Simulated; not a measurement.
# K2Dy2S4, r2SCAN: a self-consistent calculation at fixed positions

Program: an electronic-structure code (development build), plane waves with its own PAW datasets. The cell matches entry 2020012 of the Crystallography Open Database, at 1.009 times its volume per atom.

## Input

Lengths are in Å, energies in eV and positions fractional. Keys for the starting density, mixing and convergence are left out.

```yaml
crystal:
  lattice:
    - [4.04338255, 2.33444037, 14.6363528]
    - [-2.02169128, 1.16722019, 7.3181764]
    - [0.0, -2.3344504, 7.3181764]
  atoms:
    - { symbol: K, position: [0.0, 0.0, 0.0] }
    - { symbol: K, position: [0.5, 0.0, 0.0] }
    - { symbol: Dy, position: [0.25, 0.5, 0.5] }
    - { symbol: Dy, position: [0.75, 0.5, 0.5] }
    - { symbol: S, position: [0.11725, 0.2345, 0.2345] }
    - { symbol: S, position: [0.61725, 0.2345, 0.2345] }
    - { symbol: S, position: [0.38275, 0.7655, 0.7655] }
    - { symbol: S, position: [0.88275, 0.7655, 0.7655] }
kpoints:
  mp_grid: { grid: [3, 5, 5], shift: [0.5, 0.0, 0.0] }
magnetization:
  spin_polarized: true
scf:
  occupations: { method: fermi_dirac }
hamiltonian:
  pseudopotentials: { kind: paw }
  xc: r2scan
basis:
  ecutwfc: 500
```

## Result

- Free energy: -27961.7158 eV per cell, -3495.2145 eV per atom (its zero depends on the PAW datasets)
- Energy extrapolated to zero smearing: -27961.7137 eV per cell
- Valence electrons: 82
- k-points at the start of the run: 38 (the crystal's symmetry wasn't imposed)
- Spin: collinear
- Total spin moment of the cell: about 0.0 μB

Electrons near each atom are the smooth valence density's integral over a sphere (radii in Å: K 1.40, Dy 1.40, S 1.32). The spheres may overlap, only waves up to 11 Å⁻¹ are summed, and the values aren't ionic charges. The spin moments are the program's own, from other spheres that don't overlap.

| Atom | Electrons | Spin moment, μB |
|---|---|---|
| K 1 | 7.86 | 0.00 |
| K 2 | 7.86 | 0.00 |
| Dy 3 | 17.66 | -4.92 |
| Dy 4 | 17.66 | 4.92 |
| S 5 | 5.41 | 0.00 |
| S 6 | 5.41 | 0.00 |
| S 7 | 5.41 | 0.00 |
| S 8 | 5.41 | 0.00 |

Long-wave Fourier components of the smooth valence density, as its integral over the cell times exp(-iG·r), in electrons:

| h k l | d, Å | Re | Im |
|---|---|---|---|
| 2 1 1 | 7.318 | -26.4 | 0.00 |
| 4 2 2 | 3.659 | 28.0 | 0.00 |
| 0 1 0 | 3.458 | -14.6 | 0.00 |
| 2 0 0 | 3.458 | -14.6 | 0.00 |
| 0 0 1 | 3.458 | -14.6 | 0.00 |
| 2 0 1 | 3.336 | 25.3 | 0.00 |
| 0 1 1 | 3.336 | 25.3 | 0.00 |
| 2 1 0 | 3.336 | 25.3 | 0.00 |
| 2 1 2 | 2.952 | 44.4 | 0.00 |
| 2 2 1 | 2.952 | 44.4 | 0.00 |
| 4 1 1 | 2.952 | 44.4 | 0.00 |
| 4 1 2 | 2.738 | -9.90 | 0.00 |
| 2 2 2 | 2.738 | -9.88 | 0.00 |
| 4 2 1 | 2.738 | -9.90 | 0.00 |

This state isn't known to be the ground state. An open f shell has many self-consistent states, and a run often ends in a higher one.
